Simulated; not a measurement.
# Zr4C2Br2, r2SCAN50: a self-consistent calculation at fixed positions

Program: an electronic-structure code (development build), plane waves with its own PAW datasets. The cell is a known structure type with other elements put in, at an estimated volume. It was generated, and needn't be a real material.

## Input

Lengths are in Å, energies in eV and positions fractional. Keys for the starting density, mixing and convergence are left out.

```yaml
crystal:
  lattice:
    - [1.780618, 3.084119, 0.0]
    - [-1.780618, 3.084119, 0.0]
    - [0.0, 0.0, 12.699227]
  atoms:
    - { symbol: Zr, position: [0.33333, 0.33334, 0.099] }
    - { symbol: Zr, position: [0.66666, 0.66667, 0.599] }
    - { symbol: Zr, position: [0.33333, 0.33334, 0.401] }
    - { symbol: Zr, position: [0.66667, 0.66667, 0.901] }
    - { symbol: C, position: [0.0, 0.0, 0.0] }
    - { symbol: C, position: [0.0, 0.0, 0.5] }
    - { symbol: Br, position: [0.66667, 0.66666, 0.25] }
    - { symbol: Br, position: [0.33334, 0.33333, 0.75] }
kpoints:
  mp_grid: { grid: [4, 4, 1], shift: [0, 0, 0] }
magnetization:
  spin_polarized: false
scf:
  occupations: { method: fermi_dirac }
hamiltonian:
  pseudopotentials: { kind: paw }
  xc: r2scan50
basis:
  ecutwfc: 500
```

## Result

The hybrid ran on the mesh above. Its free energy and density were then corrected to a 6×6×2 mesh, by adding the change that an r2SCAN run showed between the two meshes.

- Free energy: -22867.5947 eV per cell, -2858.4493 eV per atom (its zero depends on the PAW datasets)
- Valence electrons: 70
- k-points at the start of the run: 4
- Spin: not polarised

Electrons near each atom are the smooth valence density's integral over a sphere (radii in Å: Zr 1.40, C 1.06, Br 1.40). The spheres may overlap, only waves up to 11 Å⁻¹ are summed, and the values aren't ionic charges.

| Atom | Electrons |
|---|---|
| Zr 1 | 10.02 |
| Zr 2 | 10.02 |
| Zr 3 | 10.02 |
| Zr 4 | 10.02 |
| C 5 | 3.71 |
| C 6 | 3.71 |
| Br 7 | 6.38 |
| Br 8 | 6.38 |

Long-wave Fourier components of the smooth valence density, as its integral over the cell times exp(-iG·r), in electrons:

| h k l | d, Å | Re | Im |
|---|---|---|---|
| 0 0 2 | 6.350 | 9.10 | 0.00 |
| 0 0 4 | 3.175 | -8.43 | 0.00 |
| 0 1 0 | 3.084 | -9.95 | 0.00 |
| 1 0 0 | 3.084 | -9.95 | 0.00 |
| 1 1 0 | 3.084 | -9.95 | 0.00 |
| 0 1 1 | 2.997 | -6.88 | 0.00 |
| 0 1 -1 | 2.997 | 6.88 | 0.00 |
| 1 0 1 | 2.997 | -6.88 | 0.00 |
| 1 0 -1 | 2.997 | 6.88 | 0.00 |
| 1 1 1 | 2.997 | 6.88 | 0.00 |
| 1 1 -1 | 2.997 | -6.88 | 0.00 |
| 0 1 2 | 2.774 | 3.27 | 0.00 |
| 0 1 -2 | 2.774 | 3.27 | 0.00 |
| 1 1 2 | 2.774 | 3.27 | 0.00 |

This state isn't known to be the ground state.
